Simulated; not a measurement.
# TeRh3O6, PBE: a self-consistent calculation at fixed positions

Program: an electronic-structure code (development build), plane waves with its own PAW datasets. The cell is a slab in vacuum. It was generated, and needn't be a real material.

## Input

Lengths are in Å, energies in eV and positions fractional. Keys for the starting density, mixing and convergence are left out.

```yaml
crystal:
  lattice:
    - [5.39145, 0.0, 0.0]
    - [-0.16192, 4.905423, 0.0]
    - [0.0, 0.0, 19.40487422]
  atoms:
    - { symbol: Te, position: [0.252211, 0.8488, 0.46492117] }
    - { symbol: Rh, position: [0.78521, 0.845515, 0.54786093] }
    - { symbol: Rh, position: [0.76583, 0.357536, 0.47309572] }
    - { symbol: Rh, position: [0.356398, 0.336582, 0.54502539] }
    - { symbol: O, position: [0.957794, 0.990583, 0.43803428] }
    - { symbol: O, position: [0.18941, 0.017211, 0.56196573] }
    - { symbol: O, position: [0.033877, 0.566956, 0.50066696] }
    - { symbol: O, position: [0.504029, 0.62744, 0.51164115] }
    - { symbol: O, position: [0.706703, 0.172037, 0.54996726] }
    - { symbol: O, position: [0.425273, 0.143127, 0.45605554] }
kpoints:
  mp_grid: { grid: [4, 4, 1], shift: [0.5, 0.0, 0.0] }
magnetization:
  spin_polarized: false
scf:
  occupations: { method: fermi_dirac }
  lower_state_search: "off"
hamiltonian:
  pseudopotentials: { kind: paw }
  xc: pbe
efield:
  axis: 3
  dipole_correction: true
  amplitude: 0.087
basis:
  ecutwfc: 420
```

## Result

- Free energy: -29575.1950 eV per cell, -2957.5195 eV per atom (its zero depends on the PAW datasets)
- Energy extrapolated to zero smearing: -29575.0895 eV per cell
- Valence electrons: 103
- k-points at the start of the run: 8
- Spin: not polarised

Electrons near each atom are the smooth valence density's integral over a sphere (radii in Å: Te 1.40, Rh 1.40, O 0.95). The spheres may overlap, only waves up to 11 Å⁻¹ are summed, and the values aren't ionic charges.

| Atom | Electrons |
|---|---|
| Te 1 | 15.71 |
| Rh 2 | 17.05 |
| Rh 3 | 17.09 |
| Rh 4 | 17.40 |
| O 5 | 5.73 |
| O 6 | 5.75 |
| O 7 | 5.89 |
| O 8 | 6.00 |
| O 9 | 5.99 |
| O 10 | 5.95 |

Long-wave Fourier components of the smooth valence density, as its integral over the cell times exp(-iG·r), in electrons:

| h k l | d, Å | Re | Im |
|---|---|---|---|
| 0 0 1 | 19.405 | -98.3 | 4.04 |
| 0 0 2 | 9.702 | 85.2 | -7.25 |
| 0 0 3 | 6.468 | -66.0 | 9.04 |
| 1 0 0 | 5.388 | -3.56 | 2.15 |
| 1 0 1 | 5.192 | 2.35 | -4.65 |
| 1 0 -1 | 5.192 | 4.87 | 0.28 |
| 0 1 0 | 4.905 | 7.44 | -4.24 |
| 0 0 4 | 4.851 | 44.2 | -9.12 |
| 0 1 1 | 4.756 | -5.52 | 3.72 |
| 0 1 -1 | 4.756 | -6.80 | 4.23 |
| 1 0 2 | 4.711 | -1.35 | 6.81 |
| 1 0 -2 | 4.711 | -6.08 | -2.27 |
| 0 1 2 | 4.378 | 1.51 | -2.69 |
| 0 1 -2 | 4.378 | 3.76 | -3.70 |

This state isn't known to be the ground state.
